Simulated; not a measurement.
# Ga4CaBaO8, PBE: a self-consistent calculation at fixed positions

Program: an electronic-structure code (development build), plane waves with its own PAW datasets. The cell is disordered. It was generated, and needn't be a real material.

## Input

Lengths are in Å, energies in eV and positions fractional. Keys for the starting density, mixing and convergence are left out.

```yaml
crystal:
  lattice:
    - [5.851093, 1.534868, 0.819499]
    - [0.072332, 6.763553, 0.909241]
    - [-1.085254, 0.339796, 5.107663]
  atoms:
    - { symbol: Ga, position: [0.728482, 0.730787, 0.425217] }
    - { symbol: Ga, position: [0.93439, 0.957478, 0.618555] }
    - { symbol: Ga, position: [0.277931, 0.809511, 0.369448] }
    - { symbol: Ga, position: [0.118684, 0.497519, 0.344224] }
    - { symbol: Ca, position: [0.524616, 0.847954, 0.88872] }
    - { symbol: Ba, position: [0.576585, 0.354518, 0.747218] }
    - { symbol: O, position: [0.990129, 0.890806, 0.05277] }
    - { symbol: O, position: [0.160554, 0.106306, 0.068632] }
    - { symbol: O, position: [0.96719, 0.559116, 0.780724] }
    - { symbol: O, position: [0.99252, 0.223144, 0.346687] }
    - { symbol: O, position: [0.203957, 0.679847, 0.832675] }
    - { symbol: O, position: [0.433235, 0.083079, 0.260483] }
    - { symbol: O, position: [0.276368, 0.156409, 0.536545] }
    - { symbol: O, position: [0.072881, 0.286104, 0.744058] }
kpoints:
  mp_grid: { grid: [3, 3, 4], shift: [0.5, 0.0, 0.5] }
magnetization:
  spin_polarized: false
scf:
  occupations: { method: fermi_dirac }
  lower_state_search: "off"
hamiltonian:
  pseudopotentials: { kind: paw }
  xc: pbe
basis:
  ecutwfc: 420
```

## Result

- Free energy: -27417.6026 eV per cell, -1958.4002 eV per atom (its zero depends on the PAW datasets)
- Energy extrapolated to zero smearing: -27417.4587 eV per cell
- Valence electrons: 120
- k-points at the start of the run: 18
- Spin: not polarised

Electrons near each atom are the smooth valence density's integral over a sphere (radii in Å: Ga 1.40, Ca 1.40, Ba 1.40, O 0.95). The spheres may overlap, only waves up to 11 Å⁻¹ are summed, and the values aren't ionic charges.

| Atom | Electrons |
|---|---|
| Ga 1 | 12.10 |
| Ga 2 | 12.00 |
| Ga 3 | 12.04 |
| Ga 4 | 11.85 |
| Ca 5 | 8.49 |
| Ba 6 | 7.40 |
| O 7 | 5.43 |
| O 8 | 5.32 |
| O 9 | 5.40 |
| O 10 | 5.41 |
| O 11 | 5.46 |
| O 12 | 5.41 |
| O 13 | 5.44 |
| O 14 | 5.36 |

Long-wave Fourier components of the smooth valence density, as the integral over the cell of the density times exp(-iG·r), in electrons:

| h k l | d, Å | Re | Im |
|---|---|---|---|
| 0 1 0 | 6.404 | 11.5 | 15.3 |
| 1 0 0 | 5.829 | 21.1 | -16.9 |
| 1 1 0 | 5.122 | -10.8 | -5.15 |
| 0 0 1 | 5.103 | -21.3 | -0.67 |
| 0 1 1 | 4.489 | 5.94 | -6.01 |
| 1 0 -1 | 4.070 | 4.67 | -2.58 |
| 1 -1 0 | 3.793 | 2.67 | 3.76 |
| 1 1 1 | 3.758 | -0.70 | 7.63 |
| 1 0 1 | 3.644 | -16.9 | 0.05 |
| 0 1 -1 | 3.629 | -1.17 | -0.90 |
| 1 1 -1 | 3.487 | 11.7 | -8.67 |
| 1 -1 -1 | 3.385 | -6.78 | -9.84 |
| 1 2 0 | 3.235 | 6.28 | -3.34 |
| 0 2 0 | 3.202 | -7.04 | 4.11 |

This state isn't known to be the ground state.
